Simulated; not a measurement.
# Nd6Si2, PBE: a self-consistent calculation at fixed positions

Program: an electronic-structure code (development build), plane waves with its own PAW datasets. The cell is a known structure type with other elements put in, at an estimated volume. It was generated, and needn't be a real material.

## Input

Lengths are in Å, energies in eV and positions fractional. Keys for the starting density, mixing and convergence are left out.

```yaml
crystal:
  lattice:
    - [0.0, 6.48439381, 0.0]
    - [6.48439381, 0.0, 0.0]
    - [3.24219691, 3.24219691, -4.67009608]
  atoms:
    - { symbol: Nd, position: [0.726, 0.226, 0.0], spin: 3.0 }
    - { symbol: Nd, position: [0.226, 0.274, 0.0], spin: 3.0 }
    - { symbol: Nd, position: [0.274, 0.774, 0.0], spin: 3.0 }
    - { symbol: Nd, position: [0.774, 0.726, 0.0], spin: 3.0 }
    - { symbol: Nd, position: [0.75, 0.25, 0.5], spin: 3.0 }
    - { symbol: Nd, position: [0.25, 0.75, 0.5], spin: 3.0 }
    - { symbol: Si, position: [0.25, 0.25, 0.5], spin: 0.0 }
    - { symbol: Si, position: [0.75, 0.75, 0.5], spin: 0.0 }
kpoints:
  mp_grid: { grid: [4, 4, 4], shift: [0.0, 0.0, 0.0] }
magnetization:
  spin_polarized: true
scf:
  occupations: { method: tetrahedron }
hamiltonian:
  pseudopotentials: { kind: paw }
  xc: pbe
basis:
  ecutwfc: 420
```

## Result

- Free energy: -45259.8623 eV per cell, -5657.4828 eV per atom (its zero depends on the PAW datasets)
- Valence electrons: 92
- k-points at the start of the run: 36 (the crystal's symmetry wasn't imposed)
- Spin: collinear
- Total spin moment of the cell: about 23.5 μB

Electrons near each atom are the smooth valence density's integral over a sphere (radii in Å: Nd 1.40, Si 1.40). The spheres may overlap, only waves up to 11 Å⁻¹ are summed, and the values aren't ionic charges. The spin moments are the program's own, from other spheres that don't overlap.

| Atom | Electrons | Spin moment, μB |
|---|---|---|
| Nd 1 | 11.78 | 3.56 |
| Nd 2 | 11.78 | 3.56 |
| Nd 3 | 11.78 | 3.56 |
| Nd 4 | 11.78 | 3.56 |
| Nd 5 | 11.79 | 3.58 |
| Nd 6 | 11.79 | 3.57 |
| Si 7 | 3.18 | -0.10 |
| Si 8 | 3.18 | -0.10 |

Long-wave Fourier components of the smooth valence density, as its integral over the cell times exp(-iG·r), in electrons:

| h k l | d, Å | Re | Im |
|---|---|---|---|
| 0 0 1 | 4.670 | 14.9 | 0.00 |
| 1 1 1 | 4.585 | -15.7 | 0.00 |
| 1 -1 0 | 4.585 | -15.7 | 0.00 |
| 1 1 2 | 3.272 | 11.0 | 0.00 |
| 1 -1 1 | 3.272 | 11.0 | 0.00 |
| 1 -1 -1 | 3.272 | 11.0 | 0.00 |
| 1 1 0 | 3.272 | 11.0 | 0.00 |
| 0 2 1 | 3.242 | -10.3 | 0.00 |
| 2 0 1 | 3.242 | -10.3 | 0.00 |
| 0 1 2 | 2.807 | 0.02 | 0.00 |
| 1 0 2 | 2.807 | -0.02 | 0.00 |
| 0 1 -1 | 2.807 | 0.02 | 0.00 |
| 1 0 -1 | 2.807 | -0.02 | 0.00 |
| 1 2 2 | 2.769 | 6.95 | 0.00 |

This state isn't known to be the ground state. An open f shell has many self-consistent states, and a run often ends in a higher one.
